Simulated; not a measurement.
# W4Al4B4, a composed functional: a self-consistent calculation at fixed positions

Program: an electronic-structure code (development build), plane waves with its own PAW datasets. The cell is a slab in vacuum. It was generated, and needn't be a real material.

## Input

Lengths are in Å, energies in eV and positions fractional. Keys for the starting density, mixing and convergence are left out.

```yaml
crystal:
  lattice:
    - [8.049145, 0.0, 0.0]
    - [0.661198, -2.961216, 0.0]
    - [0.0, 0.0, 21.4639113]
  atoms:
    - { symbol: W, position: [0.305457, 0.793096, 0.45371536] }
    - { symbol: W, position: [0.484161, 0.82135, 0.57774029] }
    - { symbol: W, position: [0.909963, 0.97887, 0.43305728] }
    - { symbol: W, position: [0.084513, 0.977206, 0.55430894] }
    - { symbol: Al, position: [0.553532, 0.242161, 0.48973415] }
    - { symbol: Al, position: [0.703298, 0.248045, 0.60398644] }
    - { symbol: Al, position: [0.626483, 0.750543, 0.39601356] }
    - { symbol: Al, position: [0.80545, 0.589388, 0.52988636] }
    - { symbol: B, position: [0.097992, 0.449643, 0.39603704] }
    - { symbol: B, position: [0.285143, 0.296658, 0.52801224] }
    - { symbol: B, position: [0.106476, 0.454635, 0.48383373] }
    - { symbol: B, position: [0.277286, 0.369219, 0.59903993] }
kpoints:
  mp_grid: { grid: [3, 6, 1], shift: [0.5, 0.0, 0.0] }
magnetization:
  spin_polarized: false
scf:
  occupations: { method: fermi_dirac }
  lower_state_search: "off"
hamiltonian:
  pseudopotentials: { kind: paw }
  xc: { exchange: rpbe, correlation: lyp }
efield:
  axis: 3
  dipole_correction: true
  amplitude: 0.168
basis:
  ecutwfc: 420
```

## Result

- Free energy: -44321.8299 eV per cell, -3693.4858 eV per atom (its zero depends on the PAW datasets)
- Energy extrapolated to zero smearing: -44321.7315 eV per cell
- Valence electrons: 80
- k-points at the start of the run: 10
- Spin: not polarised

Electrons near each atom are the smooth valence density's integral over a sphere (radii in Å: W 1.40, Al 1.40, B 1.15). The spheres may overlap, only waves up to 11 Å⁻¹ are summed, and the values aren't ionic charges.

| Atom | Electrons |
|---|---|
| W 1 | 12.82 |
| W 2 | 13.05 |
| W 3 | 12.61 |
| W 4 | 12.87 |
| Al 5 | 3.04 |
| Al 6 | 2.81 |
| Al 7 | 2.12 |
| Al 8 | 2.83 |
| B 9 | 2.79 |
| B 10 | 4.00 |
| B 11 | 3.69 |
| B 12 | 3.23 |

Long-wave Fourier components of the smooth valence density, as its integral over the cell times exp(-iG·r), in electrons:

| h k l | d, Å | Re | Im |
|---|---|---|---|
| 0 0 1 | 21.464 | -72.0 | 1.96 |
| 0 0 2 | 10.732 | 51.1 | -3.14 |
| 1 0 0 | 7.856 | 4.11 | -14.3 |
| 1 0 1 | 7.377 | -2.01 | 7.30 |
| 1 0 -1 | 7.377 | -6.54 | 20.0 |
| 0 0 3 | 7.155 | -24.9 | 3.05 |
| 1 0 2 | 6.339 | 0.76 | -1.55 |
| 1 0 -2 | 6.339 | 8.29 | -22.2 |
| 0 0 4 | 5.366 | 1.52 | -1.66 |
| 1 0 3 | 5.290 | -0.35 | -1.45 |
| 1 0 -3 | 5.290 | -8.41 | 19.6 |
| 1 0 4 | 4.431 | 0.45 | 1.47 |
| 1 0 -4 | 4.431 | 6.53 | -13.0 |
| 0 0 5 | 4.293 | 14.4 | -0.52 |

This state isn't known to be the ground state.
